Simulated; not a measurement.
# Nb3Mn3Si3, PBEsol: a self-consistent calculation at fixed positions

Program: an electronic-structure code (development build), plane waves with its own PAW datasets. The cell is strained, with displaced atoms. It was generated, and needn't be a real material.

## Input

Lengths are in Å, energies in eV and positions fractional. Keys for the starting density, mixing and convergence are left out.

```yaml
crystal:
  lattice:
    - [6.298652, 0.018758, 0.024493]
    - [-3.133081, 5.447693, 0.010527]
    - [0.013563, 0.014562, 3.514365]
  atoms:
    - { symbol: Nb, position: [0.589123, 0.004736, 0.507238] }
    - { symbol: Nb, position: [0.40732, 0.41146, 0.523591] }
    - { symbol: Nb, position: [0.029645, 0.588727, 0.498715] }
    - { symbol: Mn, position: [0.262481, 0.018281, 0.98313] }
    - { symbol: Mn, position: [0.776135, 0.746503, 0.987242] }
    - { symbol: Mn, position: [0.993754, 0.24763, 0.979009] }
    - { symbol: Si, position: [0.315927, 0.685722, 0.026284] }
    - { symbol: Si, position: [0.657817, 0.341207, 0.017641] }
    - { symbol: Si, position: [0.021752, 0.011238, 0.501227] }
kpoints:
  mp_grid: { grid: [4, 4, 5], shift: [0.0, 0.5, 0.0] }
magnetization:
  spin_polarized: false
scf:
  occupations: { method: fermi_dirac, width: 0.0478 }
  lower_state_search: "off"
hamiltonian:
  pseudopotentials: { kind: paw }
  xc: pbesol
basis:
  ecutwfc: 420
```

## Result

- Free energy: -26961.2715 eV per cell, -2995.6968 eV per atom (its zero depends on the PAW datasets)
- Energy extrapolated to zero smearing: -26961.2363 eV per cell
- Valence electrons: 96
- k-points at the start of the run: 40
- Spin: not polarised

Electrons near each atom are the smooth valence density's integral over a sphere (radii in Å: Nb 1.40, Mn 1.40, Si 1.40). The spheres may overlap, only waves up to 11 Å⁻¹ are summed, and the values aren't ionic charges.

| Atom | Electrons |
|---|---|
| Nb 1 | 11.50 |
| Nb 2 | 11.56 |
| Nb 3 | 11.69 |
| Mn 4 | 15.34 |
| Mn 5 | 14.97 |
| Mn 6 | 15.09 |
| Si 7 | 4.29 |
| Si 8 | 4.18 |
| Si 9 | 4.26 |

Long-wave Fourier components of the smooth valence density, as its integral over the cell times exp(-iG·r), in electrons:

| h k l | d, Å | Re | Im |
|---|---|---|---|
| 1 0 0 | 5.469 | 7.21 | -2.39 |
| 0 1 0 | 5.457 | 5.98 | -1.81 |
| 1 -1 0 | 5.441 | 4.64 | -1.42 |
| 0 0 1 | 3.514 | 11.9 | 4.70 |
| 1 1 0 | 3.158 | -16.6 | -4.71 |
| 2 -1 0 | 3.149 | -13.7 | 10.0 |
| 1 -2 0 | 3.142 | -15.8 | -7.81 |
| 1 0 1 | 2.971 | 14.2 | 2.19 |
| 0 1 1 | 2.966 | 14.1 | -0.06 |
| 1 -1 1 | 2.955 | 13.1 | -1.41 |
| 1 -1 -1 | 2.949 | 13.7 | -5.03 |
| 0 1 -1 | 2.943 | 11.4 | -1.59 |
| 1 0 -1 | 2.942 | 13.1 | 1.30 |
| 2 0 0 | 2.735 | 1.34 | 2.97 |

This state isn't known to be the ground state.
